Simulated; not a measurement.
# F6I2Sn4Ba3As4Li4, a composed functional: a self-consistent calculation at fixed positions

Program: an electronic-structure code (development build), plane waves with its own PAW datasets. The cell is a stack of two films. It was generated, and needn't be a real material.

## Input

Lengths are in Å, energies in eV and positions fractional. Keys for the starting density, mixing and convergence are left out.

```yaml
crystal:
  lattice:
    - [4.705913, -0.08005, 0.013606]
    - [2.175389, 10.236213, 0.089308]
    - [0.037389, 0.102211, 13.045953]
  atoms:
    - { symbol: F, position: [0.826271, 0.820237, 0.418405] }
    - { symbol: F, position: [0.103752, 0.21238, 0.262121] }
    - { symbol: F, position: [0.644743, 0.118208, 0.22503] }
    - { symbol: F, position: [0.957676, 0.490301, 0.077782] }
    - { symbol: I, position: [0.957471, 0.504448, 0.391749] }
    - { symbol: I, position: [0.803605, 0.812837, 0.097099] }
    - { symbol: F, position: [0.51867, 0.358679, 0.136143] }
    - { symbol: F, position: [0.24403, 0.976629, 0.32443] }
    - { symbol: Sn, position: [0.468107, 0.523156, 0.150162] }
    - { symbol: Sn, position: [0.21919, 0.021691, 0.167932] }
    - { symbol: Sn, position: [0.55849, 0.28886, 0.316734] }
    - { symbol: Sn, position: [0.30232, 0.814692, 0.347528] }
    - { symbol: Ba, position: [0.564258, 0.268757, 0.5492] }
    - { symbol: Ba, position: [0.549912, 0.19936, 0.857897] }
    - { symbol: Ba, position: [0.384657, 0.654179, 0.719911] }
    - { symbol: As, position: [0.960889, 0.479727, 0.8728] }
    - { symbol: As, position: [0.986881, 0.372472, 0.716224] }
    - { symbol: As, position: [0.706593, 0.923128, 0.656767] }
    - { symbol: As, position: [0.191998, 0.958015, 0.932976] }
    - { symbol: Li, position: [0.813045, 0.834998, 0.850758] }
    - { symbol: Li, position: [0.864037, 0.614442, 0.558235] }
    - { symbol: Li, position: [0.177755, 0.028098, 0.747635] }
    - { symbol: Li, position: [0.256019, 0.905894, 0.557744] }
kpoints:
  mp_grid: { grid: [4, 2, 2], shift: [0.0, 0.0, 0.5] }
magnetization:
  spin_polarized: false
scf:
  occupations: { method: fermi_dirac }
  lower_state_search: "off"
hamiltonian:
  pseudopotentials: { kind: paw }
  xc: { exchange: r2scan, correlation: pbe }
basis:
  ecutwfc: 500
```

## Result

- Free energy: -82239.3360 eV per cell, -3575.6233 eV per atom (its zero depends on the PAW datasets)
- Energy extrapolated to zero smearing: -82239.1993 eV per cell
- Valence electrons: 234
- k-points at the start of the run: 8
- Spin: not polarised

Electrons near each atom are the smooth valence density's integral over a sphere (radii in Å: F 0.96, I 1.40, Sn 1.40, Ba 1.40, As 1.40, Li 1.40). The spheres may overlap, only waves up to 11 Å⁻¹ are summed, and the values aren't ionic charges.

| Atom | Electrons |
|---|---|
| F 1 | 6.68 |
| F 2 | 6.71 |
| F 3 | 6.73 |
| F 4 | 6.68 |
| I 5 | 15.12 |
| I 6 | 15.03 |
| F 7 | 6.93 |
| F 8 | 7.00 |
| Sn 9 | 12.69 |
| Sn 10 | 11.99 |
| Sn 11 | 12.03 |
| Sn 12 | 12.84 |
| Ba 13 | 7.37 |
| Ba 14 | 7.32 |
| Ba 15 | 7.34 |
| As 16 | 13.94 |
| As 17 | 14.11 |
| As 18 | 13.97 |
| As 19 | 13.92 |
| Li 20 | 2.53 |
| Li 21 | 2.56 |
| Li 22 | 2.65 |
| Li 23 | 2.56 |

Long-wave Fourier components of the smooth valence density, as its integral over the cell times exp(-iG·r), in electrons:

| h k l | d, Å | Re | Im |
|---|---|---|---|
| 0 0 1 | 13.044 | 8.23 | -28.0 |
| 0 1 0 | 10.271 | 0.85 | -1.26 |
| 0 1 1 | 8.133 | 1.58 | -4.97 |
| 0 1 -1 | 8.008 | 3.33 | 6.49 |
| 0 0 2 | 6.522 | -35.6 | 1.84 |
| 0 1 2 | 5.546 | 2.24 | 17.9 |
| 0 1 -2 | 5.466 | -6.36 | 29.4 |
| 0 2 0 | 5.135 | 29.2 | 47.4 |
| 0 2 1 | 4.805 | 15.0 | 2.80 |
| 0 2 -1 | 4.753 | 31.2 | -11.6 |
| 1 0 0 | 4.620 | 13.4 | 4.74 |
| 1 1 0 | 4.551 | -18.2 | -9.08 |
| 1 0 1 | 4.358 | -6.68 | 10.5 |
| 1 0 -1 | 4.351 | 18.1 | -26.3 |

This state isn't known to be the ground state.
